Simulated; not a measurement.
# PtK2Br6, a composed functional: a self-consistent calculation at fixed positions

Program: an electronic-structure code (development build), plane waves with its own PAW datasets. The cell is a known structure type with other elements put in, at an estimated volume. It was generated, and needn't be a real material.

## Input

Lengths are in Å, energies in eV and positions fractional. Keys for the starting density, mixing and convergence are left out.

```yaml
crystal:
  lattice:
    - [0.0, 5.059219, 5.059219]
    - [5.059219, 0.0, 5.059219]
    - [5.059219, 5.059219, 0.0]
  atoms:
    - { symbol: Pt, position: [0.0, 0.0, 0.0] }
    - { symbol: K, position: [0.25, 0.25, 0.25] }
    - { symbol: K, position: [0.75, 0.75, 0.75] }
    - { symbol: Br, position: [0.76, 0.24, 0.24] }
    - { symbol: Br, position: [0.24, 0.76, 0.24] }
    - { symbol: Br, position: [0.24, 0.76, 0.76] }
    - { symbol: Br, position: [0.76, 0.24, 0.76] }
    - { symbol: Br, position: [0.24, 0.24, 0.76] }
    - { symbol: Br, position: [0.76, 0.76, 0.24] }
kpoints:
  mp_grid: { grid: [3, 3, 3], shift: [0.0, 0.0, 0.0] }
magnetization:
  spin_polarized: false
scf:
  occupations: { method: methfessel_paxton, width: 0.229 }
  lower_state_search: "off"
hamiltonian:
  pseudopotentials: { kind: paw }
  xc: { exchange: { rpw86: 0.78, rpbe: 0.22 }, correlation: lyp }
basis:
  ecutwfc: 420
```

## Result

- Free energy: -32557.4747 eV per cell, -3617.4972 eV per atom (its zero depends on the PAW datasets)
- Energy extrapolated to zero smearing: -32557.4747 eV per cell
- Valence electrons: 78
- k-points at the start of the run: 4
- Spin: not polarised

Electrons near each atom are the smooth valence density's integral over a sphere (radii in Å: Pt 1.40, K 1.40, Br 1.40). The spheres may overlap, only waves up to 11 Å⁻¹ are summed, and the values aren't ionic charges.

| Atom | Electrons |
|---|---|
| Pt 1 | 17.21 |
| K 2 | 7.80 |
| K 3 | 7.80 |
| Br 4 | 6.14 |
| Br 5 | 6.14 |
| Br 6 | 6.14 |
| Br 7 | 6.14 |
| Br 8 | 6.14 |
| Br 9 | 6.14 |

Long-wave Fourier components of the smooth valence density, as its integral over the cell times exp(-iG·r), in electrons:

| h k l | d, Å | Re | Im |
|---|---|---|---|
| 0 0 1 | 5.842 | 17.5 | 0.00 |
| 0 1 0 | 5.842 | 17.5 | 0.00 |
| 1 0 0 | 5.842 | 17.5 | 0.00 |
| 1 1 1 | 5.842 | 17.5 | 0.00 |
| 0 1 1 | 5.059 | 11.0 | 0.00 |
| 1 0 1 | 5.059 | 11.0 | 0.00 |
| 1 1 0 | 5.059 | 11.0 | 0.00 |
| 0 1 -1 | 3.577 | 16.2 | 0.00 |
| 1 0 -1 | 3.577 | 16.2 | 0.00 |
| 1 1 2 | 3.577 | 16.2 | 0.00 |
| 1 -1 0 | 3.577 | 16.2 | 0.00 |
| 1 2 1 | 3.577 | 16.2 | 0.00 |
| 2 1 1 | 3.577 | 16.2 | 0.00 |
| 0 1 2 | 3.051 | 10.6 | 0.00 |

This state isn't known to be the ground state.
